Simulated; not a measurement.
# Ga4As6, r2SCAN: a self-consistent calculation at fixed positions

Program: an electronic-structure code (development build), plane waves with its own PAW datasets. The cell is a known structure type with other elements put in, at an estimated volume. It was generated, and needn't be a real material.

## Input

Lengths are in Å, energies in eV and positions fractional. Keys for the starting density, mixing and convergence are left out.

```yaml
crystal:
  lattice:
    - [3.02016, 5.231059, 0.0]
    - [-3.02016, 5.231059, 0.0]
    - [0.0, -3.487368, 5.437261]
  atoms:
    - { symbol: Ga, position: [0.35596, 0.35596, 0.06788] }
    - { symbol: Ga, position: [0.14404, 0.14404, 0.43212] }
    - { symbol: Ga, position: [0.64404, 0.64404, 0.93212] }
    - { symbol: Ga, position: [0.85596, 0.85596, 0.56788] }
    - { symbol: As, position: [0.5526, 0.9474, 0.75] }
    - { symbol: As, position: [0.25, 0.5526, 0.75] }
    - { symbol: As, position: [0.9474, 0.25, 0.75] }
    - { symbol: As, position: [0.4474, 0.0526, 0.25] }
    - { symbol: As, position: [0.75, 0.4474, 0.25] }
    - { symbol: As, position: [0.0526, 0.75, 0.25] }
kpoints:
  mp_grid: { grid: [4, 4, 4], shift: [0.0, 0.0, 0.0] }
magnetization:
  spin_polarized: false
scf:
  occupations: { method: fermi_dirac, width: 0.026 }
  lower_state_search: "off"
hamiltonian:
  pseudopotentials: { kind: paw }
  xc: r2scan
basis:
  ecutwfc: 500
```

## Result

- Free energy: -44343.9340 eV per cell, -4434.3934 eV per atom (its zero depends on the PAW datasets)
- Energy extrapolated to zero smearing: -44343.9278 eV per cell
- Valence electrons: 142
- k-points at the start of the run: 13
- Spin: not polarised

Electrons near each atom are the smooth valence density's integral over a sphere (radii in Å: Ga 1.40, As 1.40). The spheres may overlap, only waves up to 11 Å⁻¹ are summed, and the values aren't ionic charges.

| Atom | Electrons |
|---|---|
| Ga 1 | 12.65 |
| Ga 2 | 12.65 |
| Ga 3 | 12.65 |
| Ga 4 | 12.65 |
| As 5 | 14.28 |
| As 6 | 14.28 |
| As 7 | 14.28 |
| As 8 | 14.28 |
| As 9 | 14.28 |
| As 10 | 14.28 |

Long-wave Fourier components of the smooth valence density, as its integral over the cell times exp(-iG·r), in electrons:

| h k l | d, Å | Re | Im |
|---|---|---|---|
| 0 1 -1 | 4.403 | -18.7 | 0.00 |
| 1 0 -1 | 4.403 | -18.7 | 0.00 |
| 1 1 0 | 4.403 | -18.7 | 0.00 |
| 1 1 -2 | 3.216 | -26.1 | 0.00 |
| 0 1 1 | 3.216 | -26.1 | 0.00 |
| 1 0 1 | 3.216 | -26.1 | 0.00 |
| 1 2 -1 | 3.020 | 7.47 | 0.00 |
| 1 -1 0 | 3.020 | 7.47 | 0.00 |
| 2 1 -1 | 3.020 | 7.47 | 0.00 |
| 0 0 2 | 2.719 | -33.8 | 0.00 |
| 1 2 0 | 2.640 | -46.0 | 0.00 |
| 1 2 -2 | 2.640 | 46.0 | 0.00 |
| 2 1 -2 | 2.640 | -46.0 | 0.00 |
| 1 -1 1 | 2.640 | -46.0 | 0.00 |

This state isn't known to be the ground state.
